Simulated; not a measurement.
# Rb4Cl11V4, a composed functional: a self-consistent calculation at fixed positions

Program: an electronic-structure code (development build), plane waves with its own PAW datasets. The cell is a crystal's, with a point defect. It was generated, and needn't be a real material.

## Input

Lengths are in Å, energies in eV and positions fractional. Keys for the starting density, mixing and convergence are left out.

```yaml
crystal:
  lattice:
    - [7.2243, -0.008598, 0.07242]
    - [-3.558125, 6.205514, 6.065111]
    - [3.681067, -6.172121, 6.10346]
  atoms:
    - { symbol: Rb, position: [0.329216, 0.712393, 0.036901], spin: 0.0 }
    - { symbol: Rb, position: [0.335415, 0.207758, 0.545031], spin: 0.0 }
    - { symbol: Rb, position: [0.673188, 0.799537, 0.459123], spin: 0.0 }
    - { symbol: Rb, position: [0.657184, 0.294493, 0.963149], spin: 0.0 }
    - { symbol: Cl, position: [0.166342, 0.789773, 0.461597], spin: 0.0 }
    - { symbol: Cl, position: [0.163251, 0.28783, 0.956819], spin: 0.0 }
    - { symbol: Cl, position: [0.841455, 0.45575, 0.290955], spin: 0.0 }
    - { symbol: Cl, position: [0.835432, 0.954722, 0.793226], spin: 0.0 }
    - { symbol: Cl, position: [0.674985, 0.037937, 0.20246], spin: 0.0 }
    - { symbol: Cl, position: [0.670291, 0.540981, 0.703744], spin: 0.0 }
    - { symbol: Cl, position: [0.841911, 0.212206, 0.540574], spin: 0.0 }
    - { symbol: Cl, position: [0.163953, 0.042308, 0.206258], spin: 0.0 }
    - { symbol: Cl, position: [0.160443, 0.541133, 0.707896], spin: 0.0 }
    - { symbol: Cl, position: [0.330476, 0.457911, 0.290363], spin: 0.0 }
    - { symbol: Cl, position: [0.321503, 0.961671, 0.795953], spin: 0.0 }
    - { symbol: V, position: [0.998423, 0.001008, 0.000627], spin: 2.0 }
    - { symbol: V, position: [0.006472, 0.498507, 0.49253], spin: 2.0 }
    - { symbol: V, position: [0.00465, 0.263223, 0.251669], spin: 2.0 }
    - { symbol: V, position: [0.000465, 0.749188, 0.753561], spin: 2.0 }
kpoints:
  mp_grid: { grid: [3, 2, 2], shift: [0.5, 0.0, 0.0] }
magnetization:
  spin_polarized: true
scf:
  occupations: { method: fermi_dirac }
hamiltonian:
  pseudopotentials: { kind: paw }
  xc: { exchange: { pbe: 0.11, b88: 0.89 }, correlation: pbe }
basis:
  ecutwfc: 420
```

## Result

- Free energy: -36723.8444 eV per cell, -1932.8339 eV per atom (its zero depends on the PAW datasets)
- Energy extrapolated to zero smearing: -36723.8283 eV per cell
- Valence electrons: 165
- k-points at the start of the run: 8
- Spin: collinear
- Total spin moment of the cell: about 7.0 μB

Electrons near each atom are the smooth valence density's integral over a sphere (radii in Å: Rb 1.40, Cl 1.28, V 1.40). The spheres may overlap, only waves up to 11 Å⁻¹ are summed, and the values aren't ionic charges. The spin moments are the program's own, from other spheres that don't overlap.

| Atom | Electrons | Spin moment, μB |
|---|---|---|
| Rb 1 | 7.44 | 0.01 |
| Rb 2 | 7.44 | 0.00 |
| Rb 3 | 7.44 | 0.00 |
| Rb 4 | 7.44 | 0.00 |
| Cl 5 | 6.24 | 0.01 |
| Cl 6 | 6.24 | 0.01 |
| Cl 7 | 6.27 | 0.01 |
| Cl 8 | 6.24 | 0.01 |
| Cl 9 | 6.24 | 0.00 |
| Cl 10 | 6.23 | 0.00 |
| Cl 11 | 6.24 | 0.00 |
| Cl 12 | 6.23 | 0.00 |
| Cl 13 | 6.24 | 0.01 |
| Cl 14 | 6.26 | 0.00 |
| Cl 15 | 6.25 | 0.01 |
| V 16 | 11.94 | 2.56 |
| V 17 | 11.93 | -2.27 |
| V 18 | 11.93 | 2.31 |
| V 19 | 11.87 | 2.59 |

Long-wave Fourier components of the smooth valence density, as its integral over the cell times exp(-iG·r), in electrons:

| h k l | d, Å | Re | Im |
|---|---|---|---|
| 0 1 0 | 8.698 | 1.11 | -6.52 |
| 0 0 1 | 8.650 | -5.59 | 1.42 |
| 1 0 1 | 6.267 | -4.33 | -4.70 |
| 1 -1 1 | 6.244 | 42.2 | 5.29 |
| 1 0 0 | 6.231 | 42.4 | -6.26 |
| 0 1 -1 | 6.184 | 47.4 | -5.99 |
| 1 -1 0 | 6.157 | -4.40 | 4.39 |
| 0 1 1 | 6.083 | 0.34 | -4.25 |
| 1 1 0 | 4.403 | 3.42 | -0.57 |
| 1 -1 2 | 4.400 | -1.58 | 4.23 |
| 1 1 1 | 4.397 | 8.24 | -1.09 |
| 1 0 2 | 4.389 | -7.24 | -0.55 |
| 1 -2 1 | 4.374 | 3.59 | 2.30 |
| 1 0 -1 | 4.353 | -1.97 | -4.19 |

A later search on this cell and these settings reached a state 1.2 meV per atom lower, so the state above isn't the ground state.
